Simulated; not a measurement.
# SbSiTe3, PBE: a self-consistent calculation at fixed positions

Program: an electronic-structure code (development build), plane waves with its own PAW datasets. The cell is a known structure type with other elements put in, then strained and with its atoms displaced. It was generated, and needn't be a real material.

## Input

Lengths are in Å, energies in eV and positions fractional. Keys for the starting density, mixing and convergence are left out.

```yaml
crystal:
  lattice:
    - [3.504224, 6.159817, 0.233822]
    - [-3.702164, 6.274098, 0.086672]
    - [0.148382, 0.186588, 6.891673]
  atoms:
    - { symbol: Sb, position: [0.344759, 0.333727, 0.487568] }
    - { symbol: Si, position: [0.993545, 0.969856, 0.363171] }
    - { symbol: Te, position: [0.015643, 0.657819, 0.244434] }
    - { symbol: Te, position: [0.328369, 0.014951, 0.244421] }
    - { symbol: Te, position: [0.671573, 0.317922, 0.249514] }
kpoints:
  mp_grid: { grid: [3, 3, 3], shift: [0.5, 0.0, 0.5] }
magnetization:
  spin_polarized: false
scf:
  occupations: { method: fermi_dirac }
  lower_state_search: "off"
hamiltonian:
  pseudopotentials: { kind: paw }
  xc: pbe
basis:
  ecutwfc: 420
```

## Result

- Free energy: -28058.7960 eV per cell, -5611.7592 eV per atom (its zero depends on the PAW datasets)
- Energy extrapolated to zero smearing: -28058.7308 eV per cell
- Valence electrons: 67
- k-points at the start of the run: 14
- Spin: not polarised

Electrons near each atom are the smooth valence density's integral over a sphere (radii in Å: Sb 1.40, Si 1.40, Te 1.40). The spheres may overlap, only waves up to 11 Å⁻¹ are summed, and the values aren't ionic charges.

| Atom | Electrons |
|---|---|
| Sb 1 | 12.96 |
| Si 2 | 3.27 |
| Te 3 | 14.13 |
| Te 4 | 14.02 |
| Te 5 | 14.11 |

Long-wave Fourier components of the smooth valence density, as its integral over the cell times exp(-iG·r), in electrons:

| h k l | d, Å | Re | Im |
|---|---|---|---|
| 0 0 1 | 6.880 | -14.1 | -46.0 |
| 0 1 0 | 6.320 | -3.07 | -12.9 |
| 1 1 0 | 6.208 | -3.00 | 13.8 |
| 1 0 0 | 6.139 | -3.62 | -11.8 |
| 1 1 1 | 4.737 | 5.87 | -11.7 |
| 1 0 1 | 4.732 | 3.28 | 7.23 |
| 0 1 -1 | 4.679 | 7.06 | 11.6 |
| 0 1 1 | 4.630 | 1.95 | 8.21 |
| 1 1 -1 | 4.490 | 0.50 | -9.42 |
| 1 0 -1 | 4.443 | 6.96 | 10.5 |
| 1 2 0 | 3.641 | -4.35 | -28.3 |
| 1 -1 0 | 3.599 | -5.81 | -27.9 |
| 2 1 0 | 3.537 | -3.27 | 27.4 |
| 0 0 2 | 3.440 | -21.8 | 1.57 |

This state isn't known to be the ground state.
